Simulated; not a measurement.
# CeAu3Ru, PBE: a self-consistent calculation at fixed positions

Program: an electronic-structure code (development build), plane waves with its own PAW datasets. The cell is a known structure type with other elements put in, at an estimated volume. It was generated, and needn't be a real material.

## Input

Lengths are in Å, energies in eV and positions fractional. Keys for the starting density, mixing and convergence are left out.

```yaml
crystal:
  lattice:
    - [4.484133, 0.0, 0.0]
    - [0.0, 4.484133, 0.0]
    - [0.0, 0.0, 4.484133]
  atoms:
    - { symbol: Ce, position: [0.0, 0.0, 0.0] }
    - { symbol: Au, position: [0.0, 0.5, 0.5] }
    - { symbol: Au, position: [0.5, 0.0, 0.5] }
    - { symbol: Au, position: [0.5, 0.5, 0.0] }
    - { symbol: Ru, position: [0.5, 0.5, 0.5] }
kpoints:
  mp_grid: { grid: [4, 4, 4], shift: [0.5, 0.5, 0.5] }
magnetization:
  spin_polarized: false
scf:
  occupations: { method: fermi_dirac }
  lower_state_search: "off"
hamiltonian:
  pseudopotentials: { kind: paw }
  xc: pbe
basis:
  ecutwfc: 420
```

## Result

- Free energy: -51895.5048 eV per cell, -10379.1010 eV per atom (its zero depends on the PAW datasets)
- Energy extrapolated to zero smearing: -51895.3113 eV per cell
- Valence electrons: 85
- k-points at the start of the run: 4
- Spin: not polarised

Electrons near each atom are the smooth valence density's integral over a sphere (radii in Å: Ce 1.40, Au 1.40, Ru 1.40). The spheres may overlap, only waves up to 11 Å⁻¹ are summed, and the values aren't ionic charges.

| Atom | Electrons |
|---|---|
| Ce 1 | 9.33 |
| Au 2 | 18.50 |
| Au 3 | 18.50 |
| Au 4 | 18.50 |
| Ru 5 | 16.95 |

Long-wave Fourier components of the smooth valence density, as its integral over the cell times exp(-iG·r), in electrons:

| h k l | d, Å | Re | Im |
|---|---|---|---|
| 0 0 1 | 4.484 | -20.3 | 0.00 |
| 0 1 0 | 4.484 | -20.3 | 0.00 |
| 1 0 0 | 4.484 | -20.3 | 0.00 |
| 0 1 1 | 3.171 | 2.87 | 0.00 |
| 0 1 -1 | 3.171 | 2.87 | 0.00 |
| 1 0 1 | 3.171 | 2.87 | 0.00 |
| 1 0 -1 | 3.171 | 2.87 | 0.00 |
| 1 1 0 | 3.171 | 2.87 | 0.00 |
| 1 -1 0 | 3.171 | 2.87 | 0.00 |
| 1 1 1 | 2.589 | 25.4 | 0.00 |
| 1 1 -1 | 2.589 | 25.4 | 0.00 |
| 1 -1 1 | 2.589 | 25.4 | 0.00 |
| 1 -1 -1 | 2.589 | 25.4 | 0.00 |
| 0 0 2 | 2.242 | 34.4 | 0.00 |

This state isn't known to be the ground state.
